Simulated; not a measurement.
# I3CsGe, revPBE with spin-orbit coupling: a self-consistent calculation at fixed positions

Program: an electronic-structure code (development build), plane waves with its own PAW datasets. The cell matches entry 4123710 of the Crystallography Open Database, at 1.025 times its volume per atom.

## Input

Lengths are in Å, energies in eV and positions fractional. Keys for the starting density, mixing and convergence are left out.

```yaml
crystal:
  lattice:
    - [4.21313591, 2.4324506, 3.56540318]
    - [-4.21313591, 2.4324506, 3.56540318]
    - [0.0, -4.86491129, 3.56540318]
  atoms:
    - { symbol: I, position: [0.50693, 0.99874, 0.50693] }
    - { symbol: I, position: [0.50693, 0.50693, 0.99874] }
    - { symbol: I, position: [0.99874, 0.50693, 0.50693] }
    - { symbol: Cs, position: [0.01, 0.01, 0.01] }
    - { symbol: Ge, position: [0.53943, 0.53943, 0.53943] }
kpoints:
  mp_grid: { grid: [3, 3, 3], shift: [0.0, 0.0, 0.0] }
magnetization:
  noncollinear: true
  spin_orbit: true
scf:
  occupations: { method: fermi_dirac }
hamiltonian:
  pseudopotentials: { kind: paw_fr }
  xc: revpbe
basis:
  ecutwfc: 420
```

## Result

- Free energy: -32552.7358 eV per cell, -6510.5472 eV per atom (its zero depends on the PAW datasets)
- Energy extrapolated to zero smearing: -32552.7358 eV per cell
- Valence electrons: 74
- k-points at the start of the run: 6
- Spin: spinor wavefunctions, with every site's spin moment under 0.01 μB

Electrons near each atom are the smooth valence density's integral over a sphere (radii in Å: I 1.40, Cs 1.40, Ge 1.40). The spheres may overlap, only waves up to 11 Å⁻¹ are summed, and the values aren't ionic charges.

| Atom | Electrons |
|---|---|
| I 1 | 15.10 |
| I 2 | 15.10 |
| I 3 | 15.10 |
| Cs 4 | 6.66 |
| Ge 5 | 12.55 |

Long-wave Fourier components of the smooth valence density, as its integral over the cell times exp(-iG·r), in electrons:

| h k l | d, Å | Re | Im |
|---|---|---|---|
| 0 1 0 | 6.028 | -20.2 | 4.02 |
| 1 0 0 | 6.028 | -20.2 | 4.02 |
| 0 0 1 | 6.028 | -20.2 | 4.02 |
| 0 1 1 | 4.314 | 1.87 | -6.19 |
| 1 0 1 | 4.314 | 1.87 | -6.19 |
| 1 1 0 | 4.314 | 1.87 | -6.19 |
| 1 -1 0 | 4.213 | 3.25 | 0.00 |
| 0 1 -1 | 4.213 | 3.25 | 0.00 |
| 1 0 -1 | 4.213 | 3.25 | 0.00 |
| 1 1 1 | 3.565 | 30.9 | 3.56 |
| 1 -1 -1 | 3.453 | 27.7 | -1.39 |
| 1 1 -1 | 3.453 | 27.7 | 1.39 |
| 1 -1 1 | 3.453 | 27.7 | 1.39 |
| 0 2 0 | 3.014 | 41.9 | -6.50 |

This state isn't known to be the ground state.
